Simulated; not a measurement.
# Li4Ag2Al2, PBE: a self-consistent calculation at fixed positions

Program: an electronic-structure code (development build), plane waves with its own PAW datasets. The cell is disordered. It was generated, and needn't be a real material.

## Input

Lengths are in Å, energies in eV and positions fractional. Keys for the starting density, mixing and convergence are left out.

```yaml
crystal:
  lattice:
    - [5.068184, -0.103382, 0.032823]
    - [1.177899, 4.608817, -0.415631]
    - [0.06751, 0.043516, 5.549129]
  atoms:
    - { symbol: Li, position: [0.305128, 0.34648, 0.838864] }
    - { symbol: Li, position: [0.575893, 0.049779, 0.33631] }
    - { symbol: Ag, position: [0.561845, 0.773345, 0.742036] }
    - { symbol: Ag, position: [0.35881, 0.596182, 0.271827] }
    - { symbol: Al, position: [0.002714, 0.284978, 0.498225] }
    - { symbol: Al, position: [0.055796, 0.809936, 0.65518] }
    - { symbol: Li, position: [0.056692, 0.044058, 0.078031] }
    - { symbol: Li, position: [0.855984, 0.584159, 0.10995] }
kpoints:
  mp_grid: { grid: [4, 4, 3], shift: [0.5, 0.5, 0.5] }
magnetization:
  spin_polarized: false
scf:
  occupations: { method: fermi_dirac }
  lower_state_search: "off"
hamiltonian:
  pseudopotentials: { kind: paw }
  xc: pbe
basis:
  ecutwfc: 420
```

## Result

- Free energy: -17074.8814 eV per cell, -2134.3602 eV per atom (its zero depends on the PAW datasets)
- Energy extrapolated to zero smearing: -17074.8378 eV per cell
- Valence electrons: 56
- k-points at the start of the run: 24
- Spin: not polarised

Electrons near each atom are the smooth valence density's integral over a sphere (radii in Å: Li 1.40, Ag 1.40, Al 1.40). The spheres may overlap, only waves up to 11 Å⁻¹ are summed, and the values aren't ionic charges.

| Atom | Electrons |
|---|---|
| Li 1 | 2.87 |
| Li 2 | 2.77 |
| Ag 3 | 18.11 |
| Ag 4 | 18.11 |
| Al 5 | 2.08 |
| Al 6 | 2.26 |
| Li 7 | 2.86 |
| Li 8 | 2.83 |

Long-wave Fourier components of the smooth valence density, as the integral over the cell of the density times exp(-iG·r), in electrons:

| h k l | d, Å | Re | Im |
|---|---|---|---|
| 0 0 1 | 5.530 | -1.90 | -1.11 |
| 1 0 0 | 4.934 | -21.1 | -7.13 |
| 0 1 0 | 4.635 | -9.36 | 22.5 |
| 1 1 0 | 3.845 | 4.13 | -7.58 |
| 1 0 1 | 3.751 | -9.49 | -3.73 |
| 0 1 -1 | 3.707 | 5.86 | -13.3 |
| 1 0 -1 | 3.616 | 16.5 | 4.76 |
| 0 1 1 | 3.416 | -5.06 | 9.50 |
| 1 1 -1 | 3.218 | -14.8 | 17.4 |
| 1 1 1 | 3.099 | 11.8 | -18.9 |
| 1 -1 0 | 3.049 | 5.51 | 23.9 |
| 0 0 2 | 2.765 | -23.3 | 1.71 |
| 1 -1 1 | 2.761 | 2.03 | 0.47 |
| 1 -1 -1 | 2.587 | 3.70 | -7.52 |

This state isn't known to be the ground state.
